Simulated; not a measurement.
# O6W2, PBE with spin-orbit coupling: a self-consistent calculation at fixed positions

Program: an electronic-structure code (development build), plane waves with its own PAW datasets. The cell is strained, with displaced atoms. It was generated, and needn't be a real material.

## Input

Lengths are in Å, energies in eV and positions fractional. Keys for the starting density, mixing and convergence are left out.

```yaml
crystal:
  lattice:
    - [5.34119031, 0.02876775, -0.01351745]
    - [0.02876775, 5.48516981, -0.06778097]
    - [-0.0091081, -0.04567106, 3.65581138]
  atoms:
    - { symbol: O, position: [0.25305109, 0.25862042, 0.47410364] }
    - { symbol: O, position: [0.75319221, 0.74802597, 0.53985653] }
    - { symbol: W, position: [0.248071, 0.25342486, 0.92964833], spin: 1, spin_axis: [0.44589, -0.00878, 0.89505] }
    - { symbol: W, position: [0.75307289, 0.75053476, 0.08558575], spin: 1, spin_axis: [0.44852, 0.01355, -0.89367] }
    - { symbol: O, position: [0.00228922, 0.00831003, 0.00510093] }
    - { symbol: O, position: [0.49705205, 0.00167798, 0.00064699] }
    - { symbol: O, position: [0.49937262, 0.49852857, 0.99506982] }
    - { symbol: O, position: [0.99172401, 0.50493391, 0.98592467] }
kpoints:
  mp_grid: { grid: [4, 4, 5], shift: [0.5, 0.5, 0.5] }
magnetization:
  noncollinear: true
  spin_orbit: true
scf:
  occupations: { method: cold, width: 0.0231 }
hamiltonian:
  pseudopotentials: { kind: paw_fr }
  xc: pbe
total_charge: 2
basis:
  ecutwfc: 420
```

## Result

- Free energy: -24236.4007 eV per cell, -3029.5501 eV per atom (its zero depends on the PAW datasets)
- Energy extrapolated to zero smearing: -24236.4007 eV per cell
- Valence electrons: 62
- k-points at the start of the run: 80
- Spin: spinor wavefunctions
- Total spin moment of the cell: about (-1.4, 0.2, -1.5) μB

Electrons near each atom are the smooth valence density's integral over a sphere (radii in Å: O 0.95, W 1.40). The spheres may overlap, only waves up to 11 Å⁻¹ are summed, and the values aren't ionic charges. The spin moments are the program's own, under a smooth weight round each atom that overlaps its neighbours', so an atom can show some of a neighbour's spin and they needn't add up to the total.

| Atom | Electrons | Spin moment (x, y, z), μB |
|---|---|---|
| O 1 | 5.87 | -0.14, 0.02, -0.15 |
| O 2 | 5.88 | -0.12, 0.02, -0.13 |
| W 3 | 13.70 | 0.01, 0.00, 0.01 |
| W 4 | 13.62 | 0.01, 0.00, 0.01 |
| O 5 | 5.59 | -0.28, 0.05, -0.30 |
| O 6 | 5.59 | -0.31, 0.05, -0.33 |
| O 7 | 5.59 | -0.29, 0.04, -0.32 |
| O 8 | 5.66 | -0.21, 0.03, -0.23 |

Long-wave Fourier components of the smooth valence density, as its integral over the cell times exp(-iG·r), in electrons:

| h k l | d, Å | Re | Im |
|---|---|---|---|
| 0 1 0 | 5.484 | -0.58 | -0.22 |
| 1 0 0 | 5.341 | 0.35 | 0.08 |
| 1 1 0 | 3.846 | -27.4 | 0.27 |
| 1 -1 0 | 3.806 | 27.2 | -0.25 |
| 0 0 1 | 3.655 | 24.7 | 0.12 |
| 0 1 -1 | 3.077 | -4.84 | 0.30 |
| 1 0 -1 | 3.023 | -4.72 | -0.31 |
| 1 0 1 | 3.010 | 5.08 | -0.06 |
| 0 1 1 | 3.007 | 5.03 | -1.16 |
| 0 2 0 | 2.742 | -4.63 | -0.05 |
| 1 1 -1 | 2.678 | -3.04 | -0.31 |
| 2 0 0 | 2.671 | -4.45 | 0.91 |
| 1 -1 1 | 2.655 | 2.85 | -0.75 |
| 1 1 1 | 2.622 | -2.77 | -0.65 |

This state isn't known to be the ground state.
